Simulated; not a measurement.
# OCH4, CAM-B3LYP: a self-consistent calculation at fixed positions

Program: an electronic-structure code (development build), plane waves with its own PAW datasets. The system is an isolated atom, molecule or cluster in a periodic box.

## Input

Lengths are in Å, energies in eV and positions fractional. Keys for the starting density, mixing and convergence are left out.

```yaml
crystal:
  lattice:
    - [10.414064, 0.0, 0.0]
    - [0.0, 11.489242, 0.0]
    - [0.0, 0.0, 10.394802]
  atoms:
    - { symbol: O, position: [0.429039151, 0.438012356, 0.42766136] }
    - { symbol: C, position: [0.481520016, 0.54418823, 0.472482769] }
    - { symbol: H, position: [0.498544563, 0.383924516, 0.424346877] }
    - { symbol: H, position: [0.483595184, 0.54517074, 0.575653123] }
    - { symbol: H, position: [0.576438016, 0.55445221, 0.437672467] }
    - { symbol: H, position: [0.423561984, 0.616075484, 0.440941196] }
kpoints:
  mp_grid: { grid: [1, 1, 1], shift: [0, 0, 0] }
magnetization:
  spin_polarized: false
scf:
  occupations: { method: fixed }
hamiltonian:
  pseudopotentials: { kind: paw }
  xc: cam_b3lyp
basis:
  ecutwfc: 420
```

## Result

- Free energy: -884.3612 eV per cell, -147.3935 eV per atom (its zero depends on the PAW datasets)
- Valence electrons: 14
- k-points at the start of the run: 1
- Spin: not polarised

Electrons near each atom are the smooth valence density's integral over a sphere (radii in Å: O 0.95, C 1.06, H 0.66). The spheres may overlap, only waves up to 11 Å⁻¹ are summed, and the values aren't ionic charges.

| Atom | Electrons |
|---|---|
| O 1 | 5.99 |
| C 2 | 4.84 |
| H 3 | 1.09 |
| H 4 | 0.91 |
| H 5 | 0.93 |
| H 6 | 0.91 |

Long-wave Fourier components of the smooth valence density, as its integral over the cell times exp(-iG·r), in electrons:

| h k l | d, Å | Re | Im |
|---|---|---|---|
| 0 1 0 | 11.489 | -12.5 | -0.62 |
| 1 0 0 | 10.414 | -12.6 | -3.25 |
| 0 0 1 | 10.395 | -12.5 | -3.97 |
| 1 1 0 | 7.716 | 10.5 | 3.33 |
| 1 -1 0 | 7.716 | 12.0 | 2.38 |
| 0 1 1 | 7.708 | 10.3 | 3.90 |
| 0 1 -1 | 7.708 | 12.0 | -3.05 |
| 1 0 1 | 7.357 | 10.1 | 6.35 |
| 1 0 -1 | 7.357 | 12.5 | -0.64 |
| 1 1 1 | 6.196 | -7.60 | -5.48 |
| 1 1 -1 | 6.196 | -11.2 | -0.15 |
| 1 -1 1 | 6.196 | -10.4 | -5.64 |
| 1 -1 -1 | 6.196 | -11.0 | 1.27 |
| 0 2 0 | 5.745 | 8.56 | 1.09 |

This state isn't known to be the ground state.
